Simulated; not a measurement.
# SnAuP, PBE: a self-consistent calculation at fixed positions

Program: an electronic-structure code (development build), plane waves with its own PAW datasets. The cell is a known structure type with other elements put in, then strained and with its atoms displaced. It was generated, and needn't be a real material.

## Input

Lengths are in Å, energies in eV and positions fractional. Keys for the starting density, mixing and convergence are left out.

```yaml
crystal:
  lattice:
    - [0.033972, 3.137904, 3.079191]
    - [3.10179, 0.010322, 3.102841]
    - [3.127771, 3.187534, -0.015658]
  atoms:
    - { symbol: Sn, position: [0.958406, 0.079348, 0.943076] }
    - { symbol: Au, position: [0.702894, 0.75555, 0.789804] }
    - { symbol: P, position: [0.504691, 0.442468, 0.531705] }
kpoints:
  mp_grid: { grid: [5, 5, 5], shift: [0.0, 0.0, 0.5] }
magnetization:
  spin_polarized: false
scf:
  occupations: { method: fermi_dirac }
  lower_state_search: "off"
hamiltonian:
  pseudopotentials: { kind: paw }
  xc: pbe
basis:
  ecutwfc: 420
```

## Result

- Free energy: -19927.9224 eV per cell, -6642.6408 eV per atom (its zero depends on the PAW datasets)
- Energy extrapolated to zero smearing: -19927.9079 eV per cell
- Valence electrons: 38
- k-points at the start of the run: 63
- Spin: not polarised

Electrons near each atom are the smooth valence density's integral over a sphere (radii in Å: Sn 1.40, Au 1.40, P 1.39). The spheres may overlap, only waves up to 11 Å⁻¹ are summed, and the values aren't ionic charges.

| Atom | Electrons |
|---|---|
| Sn 1 | 12.46 |
| Au 2 | 18.15 |
| P 3 | 4.44 |

Long-wave Fourier components of the smooth valence density, as its integral over the cell times exp(-iG·r), in electrons:

| h k l | d, Å | Re | Im |
|---|---|---|---|
| 0 0 1 | 3.635 | 9.76 | 16.8 |
| 1 1 1 | 3.611 | 7.02 | -12.7 |
| 0 1 0 | 3.595 | 6.36 | 8.14 |
| 1 0 0 | 3.559 | 2.69 | 15.2 |
| 1 0 1 | 3.157 | -3.37 | 3.90 |
| 1 1 0 | 3.099 | -1.70 | -4.44 |
| 0 1 1 | 3.097 | -1.40 | 2.51 |
| 1 1 2 | 2.232 | 14.1 | 0.74 |
| 0 1 -1 | 2.225 | 12.5 | -2.39 |
| 2 1 1 | 2.198 | 13.8 | 4.71 |
| 1 2 1 | 2.194 | 14.1 | -2.08 |
| 1 -1 0 | 2.190 | 12.4 | 6.44 |
| 1 0 -1 | 2.188 | 13.3 | 3.75 |
| 1 0 2 | 1.913 | 1.25 | -2.13 |

This state isn't known to be the ground state.
